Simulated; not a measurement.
# H8Ca2N2, PBEsol: a self-consistent calculation at fixed positions

Program: an electronic-structure code (development build), plane waves with its own PAW datasets. The cell is a known structure type with other elements put in, at an estimated volume. It was generated, and needn't be a real material.

## Input

Lengths are in Å, energies in eV and positions fractional. Keys for the starting density, mixing and convergence are left out.

```yaml
crystal:
  lattice:
    - [2.453559, 4.249689, 0.0]
    - [-2.453559, 4.249689, 0.0]
    - [0.0, 0.0, 7.919112]
  atoms:
    - { symbol: H, position: [0.457536, 0.084928, 0.428051] }
    - { symbol: H, position: [0.915072, 0.542464, 0.928051] }
    - { symbol: H, position: [0.457587, 0.457571, 0.428071] }
    - { symbol: H, position: [0.542429, 0.915158, 0.928071] }
    - { symbol: H, position: [0.084842, 0.457571, 0.428071] }
    - { symbol: H, position: [0.542429, 0.542413, 0.928071] }
    - { symbol: H, position: [0.3333, 0.3334, 0.217] }
    - { symbol: H, position: [0.6666, 0.6667, 0.717] }
    - { symbol: Ca, position: [0.3333, 0.3334, 0.0] }
    - { symbol: Ca, position: [0.6666, 0.6667, 0.5] }
    - { symbol: "N", position: [0.3333, 0.3334, 0.3781] }
    - { symbol: "N", position: [0.6666, 0.6667, 0.8781] }
kpoints:
  mp_grid: { grid: [4, 4, 3], shift: [0.0, 0.0, 0.5] }
magnetization:
  spin_polarized: false
scf:
  occupations: { method: fermi_dirac, width: 0.0558 }
  lower_state_search: "off"
hamiltonian:
  pseudopotentials: { kind: paw }
  xc: pbesol
basis:
  ecutwfc: 420
```

## Result

- Free energy: -4459.0923 eV per cell, -371.5910 eV per atom (its zero depends on the PAW datasets)
- Energy extrapolated to zero smearing: -4459.0560 eV per cell
- Valence electrons: 38
- k-points at the start of the run: 17
- Spin: not polarised

Electrons near each atom are the smooth valence density's integral over a sphere (radii in Å: H 0.66, Ca 1.40, N 1.02). The spheres may overlap, only waves up to 11 Å⁻¹ are summed, and the values aren't ionic charges.

| Atom | Electrons |
|---|---|
| H 1 | 0.82 |
| H 2 | 0.82 |
| H 3 | 0.82 |
| H 4 | 0.82 |
| H 5 | 0.82 |
| H 6 | 0.82 |
| H 7 | 0.73 |
| H 8 | 0.73 |
| Ca 9 | 8.85 |
| Ca 10 | 8.85 |
| N 11 | 5.15 |
| N 12 | 5.15 |

Long-wave Fourier components of the smooth valence density, as its integral over the cell times exp(-iG·r), in electrons:

| h k l | d, Å | Re | Im |
|---|---|---|---|
| 1 1 0 | 4.250 | -13.3 | 0.00 |
| 0 1 0 | 4.250 | -13.3 | 0.00 |
| 1 0 0 | 4.250 | -13.3 | 0.00 |
| 0 0 2 | 3.960 | 15.1 | 10.2 |
| 1 1 1 | 3.745 | 6.37 | 5.69 |
| 1 1 -1 | 3.745 | -6.37 | 5.69 |
| 0 1 1 | 3.745 | -6.37 | -5.69 |
| 0 1 -1 | 3.745 | 6.36 | -5.69 |
| 1 0 1 | 3.745 | -6.36 | -5.69 |
| 1 0 -1 | 3.745 | 6.37 | -5.69 |
| 1 1 2 | 2.897 | -5.82 | -3.90 |
| 1 1 -2 | 2.897 | -5.82 | 3.90 |
| 0 1 2 | 2.897 | -5.83 | -3.90 |
| 0 1 -2 | 2.897 | -5.82 | 3.90 |

This state isn't known to be the ground state.
